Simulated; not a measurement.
# Pa2O4, a composed functional: a self-consistent calculation at fixed positions

Program: an electronic-structure code (development build), plane waves with its own PAW datasets. The cell is strained, with displaced atoms. It was generated, and needn't be a real material.

## Input

Lengths are in Å, energies in eV and positions fractional. Keys for the starting density, mixing and convergence are left out.

```yaml
crystal:
  lattice:
    - [-2.832538, 5.669677, 2.795078]
    - [2.849386, -0.010104, 2.832133]
    - [2.84731, 2.846239, -0.008028]
  atoms:
    - { symbol: Pa, position: [0.005816, 0.043679, 0.986728] }
    - { symbol: Pa, position: [0.495156, 0.498297, 0.025927] }
    - { symbol: O, position: [0.123306, 0.355437, 0.263692] }
    - { symbol: O, position: [0.628621, 0.843204, 0.241975] }
    - { symbol: O, position: [0.397272, 0.095529, 0.760624] }
    - { symbol: O, position: [0.871391, 0.630475, 0.78564] }
kpoints:
  mp_grid: { grid: [2, 3, 3], shift: [0, 0, 0] }
magnetization:
  spin_polarized: false
scf:
  occupations: { method: fermi_dirac }
hamiltonian:
  pseudopotentials: { kind: paw }
  xc:
    exchange: pbe
    correlation: pbe
    exx: { coeff: 0.125, omega: 0.286 }
basis:
  ecutwfc: 420
```

## Result

The hybrid ran on the mesh above. Its free energy and density were then corrected to a 3×5×6 mesh, by adding the change that a PBE run showed between the two meshes.

- Free energy: -29575.9982 eV per cell, -4929.3330 eV per atom (its zero depends on the PAW datasets)
- Valence electrons: 50
- k-points at the start of the run: 10
- Spin: not polarised

Electrons near each atom are the smooth valence density's integral over a sphere (radii in Å: Pa 1.40, O 0.95). The spheres may overlap, only waves up to 11 Å⁻¹ are summed, and the values aren't ionic charges.

| Atom | Electrons |
|---|---|
| Pa 1 | 9.57 |
| Pa 2 | 9.60 |
| O 3 | 5.71 |
| O 4 | 5.69 |
| O 5 | 5.70 |
| O 6 | 5.68 |

Long-wave Fourier components of the smooth valence density, as the integral over the cell of the density times exp(-iG·r), in electrons:

| h k l | d, Å | Re | Im |
|---|---|---|---|
| 1 0 0 | 6.521 | -0.49 | 0.14 |
| 1 0 1 | 3.437 | -0.30 | 1.45 |
| 0 1 1 | 3.431 | -0.59 | 1.95 |
| 0 1 0 | 3.424 | 0.17 | -0.55 |
| 1 -1 0 | 3.289 | 11.1 | 1.52 |
| 0 0 1 | 3.286 | 12.0 | -0.53 |
| 1 1 1 | 3.273 | 8.09 | -1.89 |
| 2 0 0 | 3.260 | 11.7 | -0.25 |
| 1 -1 -1 | 2.844 | -8.59 | 2.66 |
| 2 0 1 | 2.843 | -8.63 | 2.15 |
| 1 1 0 | 2.827 | -9.07 | -2.64 |
| 2 -1 0 | 2.611 | 1.46 | 2.26 |
| 1 0 -1 | 2.603 | 0.39 | 0.36 |
| 2 1 1 | 2.593 | 0.18 | -1.10 |

This state isn't known to be the ground state.
